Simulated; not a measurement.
# FeGe, r2SCAN: a self-consistent calculation at fixed positions

Program: an electronic-structure code (development build), plane waves with its own PAW datasets. The cell is a known structure type with other elements put in, then strained and with its atoms displaced. It was generated, and needn't be a real material.

## Input

Lengths are in Å, energies in eV and positions fractional. Keys for the starting density, mixing and convergence are left out.

```yaml
crystal:
  lattice:
    - [2.855836, 0.003714, -0.009214]
    - [0.003714, 2.926276, -0.003331]
    - [-0.009214, -0.003331, 2.931377]
  atoms:
    - { symbol: Fe, position: [0.032188, 0.022154, 0.023735] }
    - { symbol: Ge, position: [0.434735, 0.492546, 0.525287] }
kpoints:
  mp_grid: { grid: [6, 6, 6], shift: [0.0, 0.0, 0.0] }
magnetization:
  spin_polarized: false
scf:
  occupations: { method: fermi_dirac }
  lower_state_search: "off"
hamiltonian:
  pseudopotentials: { kind: paw }
  xc: r2scan
basis:
  ecutwfc: 500
```

## Result

- Free energy: -8787.9631 eV per cell, -4393.9815 eV per atom (its zero depends on the PAW datasets)
- Energy extrapolated to zero smearing: -8787.9501 eV per cell
- Valence electrons: 30
- k-points at the start of the run: 112
- Spin: not polarised

Electrons near each atom are the smooth valence density's integral over a sphere (radii in Å: Fe 1.40, Ge 1.40). The spheres may overlap, only waves up to 11 Å⁻¹ are summed, and the values aren't ionic charges.

| Atom | Electrons |
|---|---|
| Fe 1 | 16.22 |
| Ge 2 | 13.42 |

Long-wave Fourier components of the smooth valence density, as its integral over the cell times exp(-iG·r), in electrons:

| h k l | d, Å | Re | Im |
|---|---|---|---|
| 0 0 1 | 2.931 | 1.83 | -0.18 |
| 0 1 0 | 2.926 | 1.73 | -2.05 |
| 1 0 0 | 2.856 | 2.33 | -6.06 |
| 0 1 -1 | 2.073 | 16.0 | 1.61 |
| 0 1 1 | 2.069 | 15.7 | -3.30 |
| 1 0 -1 | 2.052 | 14.8 | 3.54 |
| 1 1 0 | 2.046 | 14.7 | 0.39 |
| 1 -1 0 | 2.041 | 15.5 | 2.09 |
| 1 0 1 | 2.039 | 15.2 | -1.11 |
| 1 1 -1 | 1.683 | 1.70 | -4.96 |
| 1 -1 -1 | 1.677 | 1.47 | -2.53 |
| 1 1 1 | 1.673 | 0.12 | -5.08 |
| 1 -1 1 | 1.673 | 0.64 | -2.72 |
| 0 0 2 | 1.466 | 10.7 | -3.39 |

This state isn't known to be the ground state.
